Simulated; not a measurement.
# Ba2Rh2Bi8, r2SCAN: a self-consistent calculation at fixed positions

Program: an electronic-structure code (development build), plane waves with its own PAW datasets. The cell is a known structure type with other elements put in, at an estimated volume. It was generated, and needn't be a real material.

## Input

Lengths are in Å, energies in eV and positions fractional. Keys for the starting density, mixing and convergence are left out.

```yaml
crystal:
  lattice:
    - [9.10897, 0.0, 0.0]
    - [0.0, 4.633327, 0.0]
    - [0.0, 0.0, 8.333622]
  atoms:
    - { symbol: Ba, position: [0.25, 0.0, 0.60801] }
    - { symbol: Ba, position: [0.75, 0.0, 0.39199] }
    - { symbol: Rh, position: [0.25, 0.0, 0.18371] }
    - { symbol: Rh, position: [0.75, 0.0, 0.81629] }
    - { symbol: Bi, position: [0.06853, 0.5, 0.2991] }
    - { symbol: Bi, position: [0.43147, 0.5, 0.2991] }
    - { symbol: Bi, position: [0.56853, 0.5, 0.7009] }
    - { symbol: Bi, position: [0.93147, 0.5, 0.7009] }
    - { symbol: Bi, position: [0.25, 0.5, 0.94534] }
    - { symbol: Bi, position: [0.75, 0.5, 0.05466] }
    - { symbol: Bi, position: [0.0, 0.0, 0.0] }
    - { symbol: Bi, position: [0.5, 0.0, 0.0] }
kpoints:
  mp_grid: { grid: [2, 4, 2], shift: [0.5, 0.0, 0.5] }
magnetization:
  spin_polarized: false
scf:
  occupations: { method: fermi_dirac }
  lower_state_search: "off"
hamiltonian:
  pseudopotentials: { kind: paw }
  xc: r2scan
basis:
  ecutwfc: 500
```

## Result

- Free energy: -124050.7940 eV per cell, -10337.5662 eV per atom (its zero depends on the PAW datasets)
- Energy extrapolated to zero smearing: -124050.6717 eV per cell
- Valence electrons: 174
- k-points at the start of the run: 3
- Spin: not polarised

Electrons near each atom are the smooth valence density's integral over a sphere (radii in Å: Ba 1.40, Rh 1.40, Bi 1.40). The spheres may overlap, only waves up to 11 Å⁻¹ are summed, and the values aren't ionic charges.

| Atom | Electrons |
|---|---|
| Ba 1 | 7.35 |
| Ba 2 | 7.35 |
| Rh 3 | 16.22 |
| Rh 4 | 16.22 |
| Bi 5 | 12.85 |
| Bi 6 | 12.85 |
| Bi 7 | 12.85 |
| Bi 8 | 12.85 |
| Bi 9 | 12.86 |
| Bi 10 | 12.86 |
| Bi 11 | 12.89 |
| Bi 12 | 12.89 |

Long-wave Fourier components of the smooth valence density, as its integral over the cell times exp(-iG·r), in electrons:

| h k l | d, Å | Re | Im |
|---|---|---|---|
| 0 0 1 | 8.334 | 36.1 | 0.00 |
| 1 0 1 | 6.149 | -30.1 | 0.00 |
| 1 0 -1 | 6.149 | 30.1 | 0.00 |
| 0 1 0 | 4.633 | -4.92 | 0.00 |
| 2 0 0 | 4.554 | -10.6 | 0.00 |
| 0 0 2 | 4.167 | -12.8 | 0.00 |
| 0 1 1 | 4.050 | 16.3 | 0.00 |
| 0 1 -1 | 4.050 | 16.3 | 0.00 |
| 2 0 1 | 3.997 | -9.42 | 0.00 |
| 2 0 -1 | 3.997 | -9.42 | 0.00 |
| 1 0 2 | 3.789 | -6.10 | 0.00 |
| 1 0 -2 | 3.789 | 6.10 | 0.00 |
| 1 1 1 | 3.700 | -8.31 | 0.00 |
| 1 1 -1 | 3.700 | 8.31 | 0.00 |

This state isn't known to be the ground state.
